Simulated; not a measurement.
# Ni4Sb8, a composed functional: a self-consistent calculation at fixed positions

Program: an electronic-structure code (development build), plane waves with its own PAW datasets. The cell is a slab in vacuum. It was generated, and needn't be a real material.

## Input

Lengths are in Å, energies in eV and positions fractional. Keys for the starting density, mixing and convergence are left out.

```yaml
crystal:
  lattice:
    - [6.488401, 0.0, 0.0]
    - [-0.09447, -6.336777, 0.0]
    - [0.0, 0.0, 21.24705734]
  atoms:
    - { symbol: Ni, position: [0.004584, 0.155948, 0.43081821] }
    - { symbol: Ni, position: [0.002092, 0.462707, 0.57191084] }
    - { symbol: Ni, position: [0.49044, 0.65965, 0.43424581] }
    - { symbol: Ni, position: [0.511682, 0.973296, 0.56865042] }
    - { symbol: Sb, position: [0.363503, 0.294991, 0.40648911] }
    - { symbol: Sb, position: [0.366346, 0.60672, 0.54014102] }
    - { symbol: Sb, position: [0.646665, 0.006905, 0.4612757] }
    - { symbol: Sb, position: [0.63396, 0.313521, 0.59842428] }
    - { symbol: Sb, position: [0.134037, 0.803289, 0.4000554] }
    - { symbol: Sb, position: [0.140903, 0.104548, 0.53832322] }
    - { symbol: Sb, position: [0.855672, 0.497488, 0.46574327] }
    - { symbol: Sb, position: [0.866972, 0.80665, 0.5999446] }
kpoints:
  mp_grid: { grid: [3, 3, 1], shift: [0.5, 0.0, 0.0] }
magnetization:
  spin_polarized: false
scf:
  occupations: { method: gaussian, width: 0.2657 }
  lower_state_search: "off"
hamiltonian:
  pseudopotentials: { kind: paw }
  xc: { exchange: { b88: 0.35, slater: 0.65 }, correlation: pbesol }
efield:
  axis: 3
  dipole_correction: true
  amplitude: 0.092
basis:
  ecutwfc: 420
```

## Result

- Free energy: -74073.6022 eV per cell, -6172.8002 eV per atom (its zero depends on the PAW datasets)
- Energy extrapolated to zero smearing: -74073.4487 eV per cell
- Valence electrons: 192
- k-points at the start of the run: 5
- Spin: not polarised

Electrons near each atom are the smooth valence density's integral over a sphere (radii in Å: Ni 1.38, Sb 1.40). The spheres may overlap, only waves up to 11 Å⁻¹ are summed, and the values aren't ionic charges.

| Atom | Electrons |
|---|---|
| Ni 1 | 17.87 |
| Ni 2 | 17.82 |
| Ni 3 | 17.82 |
| Ni 4 | 17.84 |
| Sb 5 | 13.11 |
| Sb 6 | 13.19 |
| Sb 7 | 13.21 |
| Sb 8 | 13.14 |
| Sb 9 | 13.07 |
| Sb 10 | 13.17 |
| Sb 11 | 13.16 |
| Sb 12 | 13.10 |

Long-wave Fourier components of the smooth valence density, as its integral over the cell times exp(-iG·r), in electrons:

| h k l | d, Å | Re | Im |
|---|---|---|---|
| 0 0 1 | 21.247 | -171 | 1.41 |
| 0 0 2 | 10.623 | 115 | -1.96 |
| 0 0 3 | 7.082 | -44.2 | 1.25 |
| 1 0 0 | 6.488 | -0.02 | 0.17 |
| 0 1 0 | 6.337 | 0.78 | -1.49 |
| 1 0 1 | 6.205 | -13.4 | -0.43 |
| 1 0 -1 | 6.205 | 14.4 | 0.18 |
| 0 1 1 | 6.072 | -0.47 | -0.10 |
| 0 1 -1 | 6.072 | -0.72 | 3.31 |
| 1 0 2 | 5.537 | 17.6 | 0.44 |
| 1 0 -2 | 5.537 | -21.0 | -0.25 |
| 0 1 2 | 5.442 | 0.11 | 0.91 |
| 0 1 -2 | 5.442 | 0.16 | -4.35 |
| 0 0 4 | 5.312 | -20.0 | 0.46 |

This state isn't known to be the ground state.
